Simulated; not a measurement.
# Al4Li4O8, a composed functional: a self-consistent calculation at fixed positions

Program: an electronic-structure code (development build), plane waves with its own PAW datasets. The cell is a known structure type with other elements put in, at an estimated volume, with no exact symmetry. It was generated, and needn't be a real material.

## Input

Lengths are in Å, energies in eV and positions fractional. Keys for the starting density, mixing and convergence are left out.

```yaml
crystal:
  lattice:
    - [5.23275465, 0.00362216, -0.00684811]
    - [0.00362216, 5.20795864, 0.00477457]
    - [-0.00833841, 0.00581336, 6.32098435]
  atoms:
    - { symbol: Al, position: [0.169234, 0.184584, 0.027368] }
    - { symbol: Al, position: [0.330333, 0.675892, 0.239012] }
    - { symbol: Al, position: [0.835088, 0.82706, 0.501044] }
    - { symbol: Al, position: [0.682093, 0.314731, 0.760743] }
    - { symbol: Li, position: [0.840264, 0.803487, 0.005848] }
    - { symbol: Li, position: [0.702164, 0.328789, 0.244302] }
    - { symbol: Li, position: [0.191365, 0.189369, 0.515673] }
    - { symbol: Li, position: [0.309014, 0.692848, 0.737814] }
    - { symbol: O, position: [0.21349, 0.831984, 0.025774] }
    - { symbol: O, position: [0.672938, 0.709944, 0.278925] }
    - { symbol: O, position: [0.794247, 0.166404, 0.526673] }
    - { symbol: O, position: [0.324186, 0.299657, 0.785549] }
    - { symbol: O, position: [0.714638, 0.654324, 0.719604] }
    - { symbol: O, position: [0.161899, 0.792485, 0.489198] }
    - { symbol: O, position: [0.281309, 0.365262, 0.228513] }
    - { symbol: O, position: [0.846395, 0.202161, 0.971234] }
kpoints:
  mp_grid: { grid: [4, 4, 3], shift: [0.5, 0.0, 0.5] }
magnetization:
  spin_polarized: false
scf:
  occupations: { method: cold, width: 0.2106 }
  lower_state_search: "off"
hamiltonian:
  pseudopotentials: { kind: paw }
  xc:
    exchange: { pbe: { weight: 1.0, kappa: 0.894, mu: 0.1169 } }
    correlation: pbe
basis:
  ecutwfc: 420
```

## Result

- Free energy: -7390.5031 eV per cell, -461.9064 eV per atom (its zero depends on the PAW datasets)
- Energy extrapolated to zero smearing: -7390.5031 eV per cell
- Valence electrons: 72
- k-points at the start of the run: 24
- Spin: not polarised

Electrons near each atom are the smooth valence density's integral over a sphere (radii in Å: Al 1.40, Li 1.40, O 0.95). The spheres may overlap, only waves up to 11 Å⁻¹ are summed, and the values aren't ionic charges.

| Atom | Electrons |
|---|---|
| Al 1 | 4.41 |
| Al 2 | 4.68 |
| Al 3 | 4.56 |
| Al 4 | 4.29 |
| Li 5 | 3.40 |
| Li 6 | 3.30 |
| Li 7 | 3.34 |
| Li 8 | 3.58 |
| O 9 | 5.83 |
| O 10 | 5.82 |
| O 11 | 5.81 |
| O 12 | 5.76 |
| O 13 | 5.80 |
| O 14 | 5.81 |
| O 15 | 5.91 |
| O 16 | 5.88 |

Long-wave Fourier components of the smooth valence density, as the integral over the cell of the density times exp(-iG·r), in electrons:

| h k l | d, Å | Re | Im |
|---|---|---|---|
| 0 0 1 | 6.321 | -0.08 | 0.51 |
| 1 0 0 | 5.233 | 2.23 | -0.43 |
| 0 1 0 | 5.208 | -1.59 | 0.74 |
| 1 0 -1 | 4.036 | 1.67 | -2.94 |
| 1 0 1 | 4.026 | -1.16 | -2.39 |
| 0 1 1 | 4.023 | 2.47 | -1.69 |
| 0 1 -1 | 4.016 | -2.70 | -3.21 |
| 1 1 0 | 3.694 | 7.68 | 0.03 |
| 1 -1 0 | 3.689 | 7.00 | 1.10 |
| 1 -1 -1 | 3.190 | -2.05 | 0.55 |
| 1 1 -1 | 3.190 | -0.37 | -1.17 |
| 1 1 1 | 3.188 | 0.64 | -0.43 |
| 1 -1 1 | 3.182 | 2.12 | 0.36 |
| 0 0 2 | 3.160 | 0.42 | -1.21 |

This state isn't known to be the ground state.
